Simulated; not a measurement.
# Se2LuCs, r2SCAN with spin-orbit coupling: a self-consistent calculation at fixed positions

Program: an electronic-structure code (development build), plane waves with its own PAW datasets. The cell is a known structure type with other elements put in, at an estimated volume. It was generated, and needn't be a real material.

## Input

Lengths are in Å, energies in eV and positions fractional. Keys for the starting density, mixing and convergence are left out.

```yaml
crystal:
  lattice:
    - [4.202117, 0.0, 0.0]
    - [-2.101059, 3.639145, 0.0]
    - [0.0, -2.426093, 8.009941]
  atoms:
    - { symbol: Se, position: [0.23179, 0.46358, 0.69537] }
    - { symbol: Se, position: [0.76821, 0.53642, 0.30463] }
    - { symbol: Lu, position: [0.5, 0.0, 0.5] }
    - { symbol: Cs, position: [0.0, 0.0, 0.0] }
kpoints:
  mp_grid: { grid: [5, 5, 3], shift: [0.0, 0.0, 0.5] }
magnetization:
  noncollinear: true
  spin_orbit: true
scf:
  occupations: { method: gaussian, width: 0.0387 }
hamiltonian:
  pseudopotentials: { kind: paw_fr }
  xc: r2scan
basis:
  ecutwfc: 500
```

## Result

- Free energy: -31349.3321 eV per cell, -7837.3330 eV per atom (its zero depends on the PAW datasets)
- Energy extrapolated to zero smearing: -31349.3321 eV per cell
- Valence electrons: 66
- k-points at the start of the run: 24
- Spin: spinor wavefunctions, with every site's spin moment under 0.01 μB

Electrons near each atom are the smooth valence density's integral over a sphere (radii in Å: Se 1.40, Lu 1.40, Cs 1.40). The spheres may overlap, only waves up to 11 Å⁻¹ are summed, and the values aren't ionic charges.

| Atom | Electrons |
|---|---|
| Se 1 | 15.16 |
| Se 2 | 15.16 |
| Lu 3 | 22.69 |
| Cs 4 | 6.68 |

Long-wave Fourier components of the smooth valence density, as the integral over the cell of the density times exp(-iG·r), in electrons:

| h k l | d, Å | Re | Im |
|---|---|---|---|
| 0 0 1 | 8.010 | -26.0 | 0.00 |
| 0 0 2 | 4.005 | 4.39 | 0.00 |
| 0 1 -1 | 3.598 | -11.9 | 0.00 |
| 1 0 0 | 3.598 | -11.9 | 0.00 |
| 1 -1 0 | 3.598 | -11.9 | 0.00 |
| 0 1 0 | 3.483 | -0.99 | 0.00 |
| 1 0 -1 | 3.483 | -0.99 | 0.00 |
| 1 -1 1 | 3.483 | -0.99 | 0.00 |
| 0 1 -2 | 3.113 | 40.9 | 0.00 |
| 1 0 1 | 3.113 | 40.9 | 0.00 |
| 1 -1 -1 | 3.113 | 40.9 | 0.00 |
| 0 1 1 | 2.901 | -2.44 | 0.00 |
| 1 0 -2 | 2.901 | -2.44 | 0.00 |
| 1 -1 2 | 2.901 | -2.44 | 0.00 |

This state isn't known to be the ground state.
